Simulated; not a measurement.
# OB, a composed functional: a self-consistent calculation at fixed positions

Program: an electronic-structure code (development build), plane waves with its own PAW datasets. The system is an isolated atom, molecule or cluster in a periodic box.

## Input

Lengths are in Å, energies in eV and positions fractional. Keys for the starting density, mixing and convergence are left out.

```yaml
crystal:
  lattice:
    - [10.821137, 0.0, 0.0]
    - [0.0, 9.908555, 0.0]
    - [0.0, 0.0, 12.738203]
  atoms:
    - { symbol: O, position: [0.171182, 0.286732, 0.640958] }
    - { symbol: B, position: [0.125543, 0.303676, 0.539069] }
kpoints:
  mp_grid: { grid: [1, 1, 1], shift: [0.0, 0.0, 0.0] }
magnetization:
  spin_polarized: false
scf:
  occupations: { method: fermi_dirac }
  lower_state_search: "off"
hamiltonian:
  pseudopotentials: { kind: paw }
  xc: { exchange: { rpbe: 0.37, rpw86: 0.63 }, correlation: pbe }
basis:
  ecutwfc: 420
```

## Result

- Free energy: -725.7449 eV per cell, -362.8725 eV per atom (its zero depends on the PAW datasets)
- Energy extrapolated to zero smearing: -725.6748 eV per cell
- Valence electrons: 9
- k-points at the start of the run: 1
- Spin: not polarised

Electrons near each atom are the smooth valence density's integral over a sphere (radii in Å: O 0.95, B 1.15). The spheres may overlap, only waves up to 11 Å⁻¹ are summed, and the values aren't ionic charges.

| Atom | Electrons |
|---|---|
| O 1 | 5.55 |
| B 2 | 2.86 |

Long-wave Fourier components of the smooth valence density, as its integral over the cell times exp(-iG·r), in electrons:

| h k l | d, Å | Re | Im |
|---|---|---|---|
| 0 0 1 | 12.738 | -6.37 | 5.42 |
| 1 0 0 | 10.821 | 4.67 | -7.17 |
| 0 1 0 | 9.909 | -2.21 | -8.26 |
| 1 0 1 | 8.247 | 1.10 | 7.60 |
| 1 0 -1 | 8.247 | -7.92 | 2.36 |
| 0 1 1 | 7.821 | 6.65 | 4.57 |
| 0 1 -1 | 7.821 | -3.43 | 7.06 |
| 1 1 0 | 7.308 | -7.78 | -2.53 |
| 1 -1 0 | 7.308 | 5.43 | 5.99 |
| 0 0 2 | 6.369 | 0.74 | -6.75 |
| 1 1 1 | 6.339 | 6.86 | -2.95 |
| 1 1 -1 | 6.339 | 4.05 | 6.68 |
| 1 -1 1 | 6.339 | -7.14 | -0.73 |
| 1 -1 -1 | 6.339 | -0.21 | -7.92 |

This state isn't known to be the ground state.
